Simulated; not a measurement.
# Mn2Y2Bi4, PBE: a self-consistent calculation at fixed positions

Program: an electronic-structure code (development build), plane waves with its own PAW datasets. The cell is disordered. It was generated, and needn't be a real material.

## Input

Lengths are in Å, energies in eV and positions fractional. Keys for the starting density, mixing and convergence are left out.

```yaml
crystal:
  lattice:
    - [7.066927, 1.105123, -0.697426]
    - [-0.500239, 6.369204, 0.309628]
    - [0.367816, 0.51575, 5.783119]
  atoms:
    - { symbol: Mn, position: [0.017807, 0.186876, 0.665555] }
    - { symbol: Mn, position: [0.297402, 0.981174, 0.329638] }
    - { symbol: "Y", position: [0.761245, 0.56818, 0.89191] }
    - { symbol: "Y", position: [0.263086, 0.541853, 0.900814] }
    - { symbol: Bi, position: [0.478702, 0.398197, 0.42607] }
    - { symbol: Bi, position: [0.716261, 0.984818, 0.231681] }
    - { symbol: Bi, position: [0.027808, 0.626298, 0.383169] }
    - { symbol: Bi, position: [0.420328, 0.034615, 0.824985] }
kpoints:
  mp_grid: { grid: [3, 3, 3], shift: [0.5, 0.5, 0.5] }
magnetization:
  spin_polarized: false
scf:
  occupations: { method: fermi_dirac }
  lower_state_search: "off"
hamiltonian:
  pseudopotentials: { kind: paw }
  xc: pbe
basis:
  ecutwfc: 420
```

## Result

- Free energy: -65075.2083 eV per cell, -8134.4010 eV per atom (its zero depends on the PAW datasets)
- Energy extrapolated to zero smearing: -65074.8847 eV per cell
- Valence electrons: 112
- k-points at the start of the run: 14
- Spin: not polarised

Electrons near each atom are the smooth valence density's integral over a sphere (radii in Å: Mn 1.40, Y 1.40, Bi 1.40). The spheres may overlap, only waves up to 11 Å⁻¹ are summed, and the values aren't ionic charges.

| Atom | Electrons |
|---|---|
| Mn 1 | 13.84 |
| Mn 2 | 13.91 |
| Y 3 | 8.68 |
| Y 4 | 8.75 |
| Bi 5 | 12.79 |
| Bi 6 | 12.77 |
| Bi 7 | 12.83 |
| Bi 8 | 12.84 |

Long-wave Fourier components of the smooth valence density, as its integral over the cell times exp(-iG·r), in electrons:

| h k l | d, Å | Re | Im |
|---|---|---|---|
| 1 0 0 | 7.165 | -4.74 | -12.4 |
| 0 1 0 | 6.323 | 8.10 | -5.08 |
| 0 0 1 | 5.765 | -12.8 | -4.90 |
| 1 1 0 | 4.928 | -12.6 | 0.67 |
| 0 1 1 | 4.574 | 14.0 | 0.76 |
| 1 -1 0 | 4.574 | -6.71 | -8.11 |
| 1 0 -1 | 4.560 | -11.5 | 2.50 |
| 1 0 1 | 4.426 | -3.72 | 13.0 |
| 0 1 -1 | 4.003 | -13.0 | 14.7 |
| 1 1 1 | 3.909 | 12.0 | -1.57 |
| 1 -1 -1 | 3.804 | 3.77 | 1.34 |
| 1 1 -1 | 3.601 | -26.6 | 0.50 |
| 2 0 0 | 3.583 | 3.96 | 9.01 |
| 1 -1 1 | 3.397 | -13.1 | 12.1 |

This state isn't known to be the ground state.
